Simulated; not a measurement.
# Sn2ZnLa6, r2SCAN: a self-consistent calculation at fixed positions

Program: an electronic-structure code (development build), plane waves with its own PAW datasets. The cell is a known structure type with other elements put in, at an estimated volume. It was generated, and needn't be a real material.

## Input

Lengths are in Å, energies in eV and positions fractional. Keys for the starting density, mixing and convergence are left out.

```yaml
crystal:
  lattice:
    - [0.0, 6.101643, 0.0]
    - [5.616928, -3.050822, 0.0]
    - [1.457949, 0.0, -10.282651]
  atoms:
    - { symbol: Sn, position: [0.14474, 0.28948, 0.75097] }
    - { symbol: Sn, position: [0.85526, 0.71052, 0.24903] }
    - { symbol: Zn, position: [0.0, 0.0, 0.0] }
    - { symbol: La, position: [0.4703, 0.9406, 0.7247] }
    - { symbol: La, position: [0.5297, 0.0594, 0.2753] }
    - { symbol: La, position: [0.2926, 0.5852, 0.0705] }
    - { symbol: La, position: [0.7074, 0.4148, 0.9295] }
    - { symbol: La, position: [0.1736, 0.3472, 0.4092] }
    - { symbol: La, position: [0.8264, 0.6528, 0.5908] }
kpoints:
  mp_grid: { grid: [4, 3, 2], shift: [0.5, 0.5, 0.5] }
magnetization:
  spin_polarized: false
scf:
  occupations: { method: cold, width: 0.0145 }
  lower_state_search: "off"
hamiltonian:
  pseudopotentials: { kind: paw }
  xc: r2scan
basis:
  ecutwfc: 500
```

## Result

- Free energy: -52992.1881 eV per cell, -5888.0209 eV per atom (its zero depends on the PAW datasets)
- Energy extrapolated to zero smearing: -52992.1880 eV per cell
- Valence electrons: 106
- k-points at the start of the run: 12
- Spin: not polarised

Electrons near each atom are the smooth valence density's integral over a sphere (radii in Å: Sn 1.40, Zn 1.40, La 1.40). The spheres may overlap, only waves up to 11 Å⁻¹ are summed, and the values aren't ionic charges.

| Atom | Electrons |
|---|---|
| Sn 1 | 12.14 |
| Sn 2 | 12.14 |
| Zn 3 | 10.98 |
| La 4 | 8.12 |
| La 5 | 8.12 |
| La 6 | 8.17 |
| La 7 | 8.17 |
| La 8 | 8.13 |
| La 9 | 8.13 |

Long-wave Fourier components of the smooth valence density, as its integral over the cell times exp(-iG·r), in electrons:

| h k l | d, Å | Re | Im |
|---|---|---|---|
| 0 0 1 | 10.283 | 9.86 | 0.00 |
| 0 1 0 | 5.561 | -2.89 | 0.00 |
| 1 0 0 | 5.350 | 12.8 | 0.00 |
| 1 -1 0 | 5.350 | 12.8 | 0.00 |
| 0 1 1 | 5.207 | 17.5 | 0.00 |
| 0 0 2 | 5.141 | -10.8 | 0.00 |
| 1 0 1 | 4.883 | 11.4 | 0.00 |
| 1 -1 -1 | 4.883 | 11.4 | 0.00 |
| 0 1 -1 | 4.627 | -9.10 | 0.00 |
| 1 0 -1 | 4.620 | -3.68 | 0.00 |
| 1 -1 1 | 4.620 | -3.69 | 0.00 |
| 0 1 2 | 4.071 | 10.0 | 0.00 |
| 1 0 2 | 3.839 | 8.15 | 0.00 |
| 1 -1 -2 | 3.839 | 8.12 | 0.00 |

This state isn't known to be the ground state.
